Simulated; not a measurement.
# Si4Ta4Rh4, PBE with spin-orbit coupling: a self-consistent calculation at fixed positions

Program: an electronic-structure code (development build), plane waves with its own PAW datasets. The cell matches entry 1522285 of the Crystallography Open Database, at 0.991 times its volume per atom.

## Input

Lengths are in Å, energies in eV and positions fractional. Keys for the starting density, mixing and convergence are left out.

```yaml
crystal:
  lattice:
    - [6.347129, 0.0, 0.0]
    - [0.0, 3.735893, 0.0]
    - [0.0, 0.0, 7.276367]
  atoms:
    - { symbol: Si, position: [0.7788, 0.25, 0.6345] }
    - { symbol: Si, position: [0.7212, 0.75, 0.1345] }
    - { symbol: Si, position: [0.2788, 0.25, 0.8655] }
    - { symbol: Si, position: [0.2212, 0.75, 0.3655] }
    - { symbol: Ta, position: [0.0263, 0.25, 0.1728] }
    - { symbol: Ta, position: [0.4737, 0.75, 0.6728] }
    - { symbol: Ta, position: [0.5263, 0.25, 0.3272] }
    - { symbol: Ta, position: [0.9737, 0.75, 0.8272] }
    - { symbol: Rh, position: [0.1473, 0.25, 0.5659] }
    - { symbol: Rh, position: [0.3527, 0.75, 0.0659] }
    - { symbol: Rh, position: [0.6473, 0.25, 0.9341] }
    - { symbol: Rh, position: [0.8527, 0.75, 0.4341] }
kpoints:
  mp_grid: { grid: [3, 5, 3], shift: [0.5, 0.5, 0.5] }
magnetization:
  noncollinear: true
  spin_orbit: true
scf:
  occupations: { method: fermi_dirac }
hamiltonian:
  pseudopotentials: { kind: paw_fr }
  xc: pbe
basis:
  ecutwfc: 420
```

## Result

- Free energy: -67990.9932 eV per cell, -5665.9161 eV per atom (its zero depends on the PAW datasets)
- Energy extrapolated to zero smearing: -67990.9314 eV per cell
- Valence electrons: 136
- k-points at the start of the run: 12
- Spin: spinor wavefunctions, with every site's spin moment under 0.01 μB

Electrons near each atom are the smooth valence density's integral over a sphere (radii in Å: Si 1.40, Ta 1.40, Rh 1.40). The spheres may overlap, only waves up to 11 Å⁻¹ are summed, and the values aren't ionic charges.

| Atom | Electrons |
|---|---|
| Si 1 | 4.23 |
| Si 2 | 4.23 |
| Si 3 | 4.23 |
| Si 4 | 4.23 |
| Ta 5 | 11.21 |
| Ta 6 | 11.21 |
| Ta 7 | 11.21 |
| Ta 8 | 11.21 |
| Rh 9 | 16.77 |
| Rh 10 | 16.77 |
| Rh 11 | 16.77 |
| Rh 12 | 16.77 |

Long-wave Fourier components of the smooth valence density, as its integral over the cell times exp(-iG·r), in electrons:

| h k l | d, Å | Re | Im |
|---|---|---|---|
| 1 0 1 | 4.783 | -14.2 | 0.00 |
| 1 0 -1 | 4.783 | -14.2 | 0.00 |
| 0 0 2 | 3.638 | 14.5 | 0.00 |
| 0 1 1 | 3.323 | -2.90 | 0.00 |
| 0 1 -1 | 3.323 | 2.90 | 0.00 |
| 2 0 0 | 3.174 | 9.13 | 0.00 |
| 1 0 2 | 3.156 | -25.1 | 0.00 |
| 1 0 -2 | 3.156 | 25.1 | 0.00 |
| 1 1 1 | 2.944 | 26.2 | 0.00 |
| 1 1 -1 | 2.944 | 26.2 | 0.00 |
| 1 -1 1 | 2.944 | -26.2 | 0.00 |
| 1 -1 -1 | 2.944 | -26.2 | 0.00 |
| 2 0 1 | 2.909 | 7.85 | 0.00 |
| 2 0 -1 | 2.909 | -7.85 | 0.00 |

This state isn't known to be the ground state.
